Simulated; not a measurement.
# GeTa4S8, PBE: a self-consistent calculation at fixed positions

Program: an electronic-structure code (development build), plane waves with its own PAW datasets. The cell is a known structure type with other elements put in, at an estimated volume. It was generated, and needn't be a real material.

## Input

Lengths are in Å, energies in eV and positions fractional. Keys for the starting density, mixing and convergence are left out.

```yaml
crystal:
  lattice:
    - [0.0, 5.069507, 5.069507]
    - [5.069507, 0.0, 5.069507]
    - [5.069507, 5.069507, 0.0]
  atoms:
    - { symbol: Ge, position: [0.0, 0.0, 0.0] }
    - { symbol: Ta, position: [0.60537, 0.60537, 0.60537] }
    - { symbol: Ta, position: [0.18389, 0.60537, 0.60537] }
    - { symbol: Ta, position: [0.60537, 0.60537, 0.18389] }
    - { symbol: Ta, position: [0.60537, 0.18389, 0.60537] }
    - { symbol: S, position: [0.3666, 0.3666, 0.3666] }
    - { symbol: S, position: [0.9002, 0.3666, 0.3666] }
    - { symbol: S, position: [0.3666, 0.3666, 0.9002] }
    - { symbol: S, position: [0.3666, 0.9002, 0.3666] }
    - { symbol: S, position: [0.8675, 0.8675, 0.8675] }
    - { symbol: S, position: [0.3975, 0.8675, 0.8675] }
    - { symbol: S, position: [0.8675, 0.8675, 0.3975] }
    - { symbol: S, position: [0.8675, 0.3975, 0.8675] }
kpoints:
  mp_grid: { grid: [3, 3, 3], shift: [0.0, 0.0, 0.0] }
magnetization:
  spin_polarized: false
scf:
  occupations: { method: gaussian, width: 0.1766 }
  lower_state_search: "off"
hamiltonian:
  pseudopotentials: { kind: paw }
  xc: pbe
basis:
  ecutwfc: 420
```

## Result

- Free energy: -51251.6554 eV per cell, -3942.4350 eV per atom (its zero depends on the PAW datasets)
- Energy extrapolated to zero smearing: -51251.6049 eV per cell
- Valence electrons: 114
- k-points at the start of the run: 4
- Spin: not polarised

Electrons near each atom are the smooth valence density's integral over a sphere (radii in Å: Ge 1.40, Ta 1.40, S 1.32). The spheres may overlap, only waves up to 11 Å⁻¹ are summed, and the values aren't ionic charges.

| Atom | Electrons |
|---|---|
| Ge 1 | 13.08 |
| Ta 2 | 11.23 |
| Ta 3 | 11.23 |
| Ta 4 | 11.23 |
| Ta 5 | 11.23 |
| S 6 | 5.49 |
| S 7 | 5.49 |
| S 8 | 5.49 |
| S 9 | 5.49 |
| S 10 | 5.40 |
| S 11 | 5.40 |
| S 12 | 5.40 |
| S 13 | 5.40 |

Long-wave Fourier components of the smooth valence density, as its integral over the cell times exp(-iG·r), in electrons:

| h k l | d, Å | Re | Im |
|---|---|---|---|
| 0 0 1 | 5.854 | -8.42 | 9.58 |
| 0 1 0 | 5.854 | -8.42 | 9.58 |
| 1 0 0 | 5.854 | -8.42 | 9.58 |
| 1 1 1 | 5.854 | -8.42 | -9.58 |
| 0 1 1 | 5.069 | 18.1 | 0.00 |
| 1 0 1 | 5.069 | 18.1 | 0.00 |
| 1 1 0 | 5.069 | 18.1 | 0.00 |
| 0 1 -1 | 3.585 | 12.6 | 0.00 |
| 1 0 -1 | 3.585 | 12.6 | 0.00 |
| 1 1 2 | 3.585 | 12.6 | 0.00 |
| 1 2 1 | 3.585 | 12.6 | 0.00 |
| 1 -1 0 | 3.585 | 12.6 | 0.00 |
| 2 1 1 | 3.585 | 12.6 | 0.00 |
| 1 2 2 | 3.057 | 16.3 | -9.23 |

This state isn't known to be the ground state.
